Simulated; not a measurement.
# Nd2O2, PBE: a self-consistent calculation at fixed positions

Program: an electronic-structure code (development build), plane waves with its own PAW datasets. The cell is a known structure type with other elements put in, at an estimated volume. It was generated, and needn't be a real material.

## Input

Lengths are in Å, energies in eV and positions fractional. Keys for the starting density, mixing and convergence are left out.

```yaml
crystal:
  lattice:
    - [2.57344597, 2.57344597, 0.0]
    - [-2.57344597, 2.57344597, 0.0]
    - [0.0, 0.0, 5.14689194]
  atoms:
    - { symbol: Nd, position: [0.0, 0.0, 0.0], spin: 4.0 }
    - { symbol: Nd, position: [0.5, 0.5, 0.5], spin: -4.0 }
    - { symbol: O, position: [0.0, 0.0, 0.5] }
    - { symbol: O, position: [0.5, 0.5, 0.0] }
kpoints:
  mp_grid: { grid: [5, 5, 4], shift: [0.0, 0.0, 0.0] }
magnetization:
  spin_polarized: true
scf:
  occupations: { method: gaussian, width: 0.015 }
hamiltonian:
  pseudopotentials: { kind: paw }
  xc: pbe
basis:
  ecutwfc: 420
```

## Result

- Free energy: -15803.1594 eV per cell, -3950.7898 eV per atom (its zero depends on the PAW datasets)
- Energy extrapolated to zero smearing: -15803.1589 eV per cell
- Valence electrons: 40
- k-points at the start of the run: 51 (the crystal's symmetry wasn't imposed)
- Spin: collinear
- Total spin moment of the cell: about -7.5 μB

Electrons near each atom are the smooth valence density's integral over a sphere (radii in Å: Nd 1.40, O 0.95). The spheres may overlap, only waves up to 11 Å⁻¹ are summed, and the values aren't ionic charges. The spin moments are the program's own, from other spheres that don't overlap.

| Atom | Electrons | Spin moment, μB |
|---|---|---|
| Nd 1 | 11.64 | -3.31 |
| Nd 2 | 11.64 | -3.31 |
| O 3 | 5.61 | 0.05 |
| O 4 | 5.61 | 0.05 |

Long-wave Fourier components of the smooth valence density, as its integral over the cell times exp(-iG·r), in electrons:

| h k l | d, Å | Re | Im |
|---|---|---|---|
| 0 1 1 | 2.972 | 4.16 | 0.00 |
| 0 1 -1 | 2.972 | 4.16 | 0.00 |
| 1 0 1 | 2.972 | 4.16 | 0.00 |
| 1 0 -1 | 2.972 | 4.16 | 0.00 |
| 0 0 2 | 2.573 | 18.8 | 0.00 |
| 1 1 0 | 2.573 | 18.8 | 0.00 |
| 1 -1 0 | 2.573 | 18.8 | 0.00 |
| 0 2 0 | 1.820 | 10.0 | 0.00 |
| 1 1 2 | 1.820 | 10.0 | 0.00 |
| 1 1 -2 | 1.820 | 10.0 | 0.00 |
| 1 -1 2 | 1.820 | 10.0 | 0.00 |
| 1 -1 -2 | 1.820 | 10.0 | 0.00 |
| 2 0 0 | 1.820 | 10.0 | 0.00 |
| 0 1 3 | 1.552 | -1.17 | 0.00 |

This state isn't known to be the ground state. An open f shell has many self-consistent states, and a run often ends in a higher one.
